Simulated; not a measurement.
# BiK2NaF6, PBEsol with spin-orbit coupling: a self-consistent calculation at fixed positions

Program: an electronic-structure code (development build), plane waves with its own PAW datasets. The cell is a known structure type with other elements put in, then strained and with its atoms displaced. It was generated, and needn't be a real material.

## Input

Lengths are in Å, energies in eV and positions fractional. Keys for the starting density, mixing and convergence are left out.

```yaml
crystal:
  lattice:
    - [3.3e-05, 4.298752, 4.29451]
    - [4.307091, -0.005776, 4.300319]
    - [4.285788, 4.283258, 0.015527]
  atoms:
    - { symbol: Bi, position: [0.997072, 0.011268, 0.99663] }
    - { symbol: K, position: [0.238609, 0.249361, 0.254633] }
    - { symbol: K, position: [0.737797, 0.725383, 0.759358] }
    - { symbol: Na, position: [0.489495, 0.505158, 0.492044] }
    - { symbol: F, position: [0.746659, 0.232579, 0.245649] }
    - { symbol: F, position: [0.218929, 0.772868, 0.248306] }
    - { symbol: F, position: [0.249082, 0.742038, 0.772333] }
    - { symbol: F, position: [0.76675, 0.248007, 0.743403] }
    - { symbol: F, position: [0.254916, 0.23683, 0.768305] }
    - { symbol: F, position: [0.760545, 0.762288, 0.249708] }
kpoints:
  mp_grid: { grid: [4, 4, 4], shift: [0.0, 0.5, 0.5] }
magnetization:
  noncollinear: true
  spin_orbit: true
scf:
  occupations: { method: fermi_dirac, width: 0.0206 }
hamiltonian:
  pseudopotentials: { kind: paw_fr }
  xc: pbesol
basis:
  ecutwfc: 420
```

## Result

- Free energy: -21600.7499 eV per cell, -2160.0750 eV per atom (its zero depends on the PAW datasets)
- Energy extrapolated to zero smearing: -21600.7499 eV per cell
- Valence electrons: 84
- k-points at the start of the run: 32
- Spin: spinor wavefunctions, with every site's spin moment under 0.01 μB

Electrons near each atom are the smooth valence density's integral over a sphere (radii in Å: Bi 1.40, K 1.40, Na 1.40, F 0.96). The spheres may overlap, only waves up to 11 Å⁻¹ are summed, and the values aren't ionic charges.

| Atom | Electrons |
|---|---|
| Bi 1 | 13.35 |
| K 2 | 7.80 |
| K 3 | 7.80 |
| Na 4 | 8.58 |
| F 5 | 6.75 |
| F 6 | 6.75 |
| F 7 | 6.72 |
| F 8 | 6.74 |
| F 9 | 6.74 |
| F 10 | 6.73 |

Long-wave Fourier components of the smooth valence density, as its integral over the cell times exp(-iG·r), in electrons:

| h k l | d, Å | Re | Im |
|---|---|---|---|
| 0 1 0 | 4.970 | 4.88 | -0.66 |
| 1 1 1 | 4.961 | 7.21 | -0.83 |
| 1 0 0 | 4.961 | 5.55 | -0.25 |
| 0 0 1 | 4.937 | 5.33 | -0.19 |
| 0 1 1 | 4.296 | 17.8 | -2.31 |
| 1 0 1 | 4.294 | 17.7 | -1.88 |
| 1 1 0 | 4.290 | 17.9 | -0.78 |
| 1 -1 0 | 3.045 | 14.1 | 0.29 |
| 1 2 1 | 3.043 | 13.8 | 0.58 |
| 2 1 1 | 3.038 | 13.8 | 4.45 |
| 0 1 -1 | 3.031 | 13.6 | 1.81 |
| 1 1 2 | 3.030 | 13.8 | -0.38 |
| 1 0 -1 | 3.028 | 13.6 | 0.60 |
| 0 2 1 | 2.597 | 2.90 | -0.96 |

This state isn't known to be the ground state.
